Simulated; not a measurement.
# Cd2Ba4, r2SCAN: a self-consistent calculation at fixed positions

Program: an electronic-structure code (development build), plane waves with its own PAW datasets. The cell is disordered. It was generated, and needn't be a real material.

## Input

Lengths are in Å, energies in eV and positions fractional. Keys for the starting density, mixing and convergence are left out.

```yaml
crystal:
  lattice:
    - [6.461087, 0.825321, -0.377921]
    - [-0.541701, 6.060291, 0.38429]
    - [0.549858, 1.151747, 7.203113]
  atoms:
    - { symbol: Cd, position: [0.837763, 0.010115, 0.83605] }
    - { symbol: Cd, position: [0.025974, 0.667413, 0.272197] }
    - { symbol: Ba, position: [0.340054, 0.965499, 0.937823] }
    - { symbol: Ba, position: [0.050792, 0.523891, 0.746778] }
    - { symbol: Ba, position: [0.623616, 0.400199, 0.136605] }
    - { symbol: Ba, position: [0.511609, 0.823164, 0.458989] }
kpoints:
  mp_grid: { grid: [3, 3, 3], shift: [0.0, 0.5, 0.0] }
magnetization:
  spin_polarized: false
scf:
  occupations: { method: cold, width: 0.1932 }
  lower_state_search: "off"
hamiltonian:
  pseudopotentials: { kind: paw }
  xc: r2scan
basis:
  ecutwfc: 500
```

## Result

- Free energy: -40393.3224 eV per cell, -6732.2204 eV per atom (its zero depends on the PAW datasets)
- Energy extrapolated to zero smearing: -40393.3186 eV per cell
- Valence electrons: 80
- k-points at the start of the run: 14
- Spin: not polarised

Electrons near each atom are the smooth valence density's integral over a sphere (radii in Å: Cd 1.40, Ba 1.40). The spheres may overlap, only waves up to 11 Å⁻¹ are summed, and the values aren't ionic charges.

| Atom | Electrons |
|---|---|
| Cd 1 | 18.74 |
| Cd 2 | 18.70 |
| Ba 3 | 7.41 |
| Ba 4 | 7.38 |
| Ba 5 | 7.36 |
| Ba 6 | 7.36 |

Long-wave Fourier components of the smooth valence density, as its integral over the cell times exp(-iG·r), in electrons:

| h k l | d, Å | Re | Im |
|---|---|---|---|
| 0 0 1 | 7.146 | 11.7 | 0.54 |
| 1 0 0 | 6.518 | 17.8 | 9.69 |
| 0 1 0 | 5.956 | 6.26 | 19.3 |
| 0 1 1 | 5.139 | 22.8 | 13.1 |
| 1 0 1 | 4.891 | -5.87 | 5.91 |
| 1 0 -1 | 4.743 | 9.96 | 5.10 |
| 1 1 0 | 4.457 | -0.47 | 20.3 |
| 1 -1 0 | 4.339 | -13.1 | -1.50 |
| 0 1 -1 | 4.164 | -3.17 | -29.1 |
| 1 1 1 | 4.128 | 11.3 | 8.83 |
| 1 -1 -1 | 3.950 | 30.2 | -11.8 |
| 0 0 2 | 3.573 | -19.5 | 18.0 |
| 1 1 -1 | 3.510 | 7.17 | -1.68 |
| 1 -1 1 | 3.507 | -20.1 | 8.54 |

This state isn't known to be the ground state.
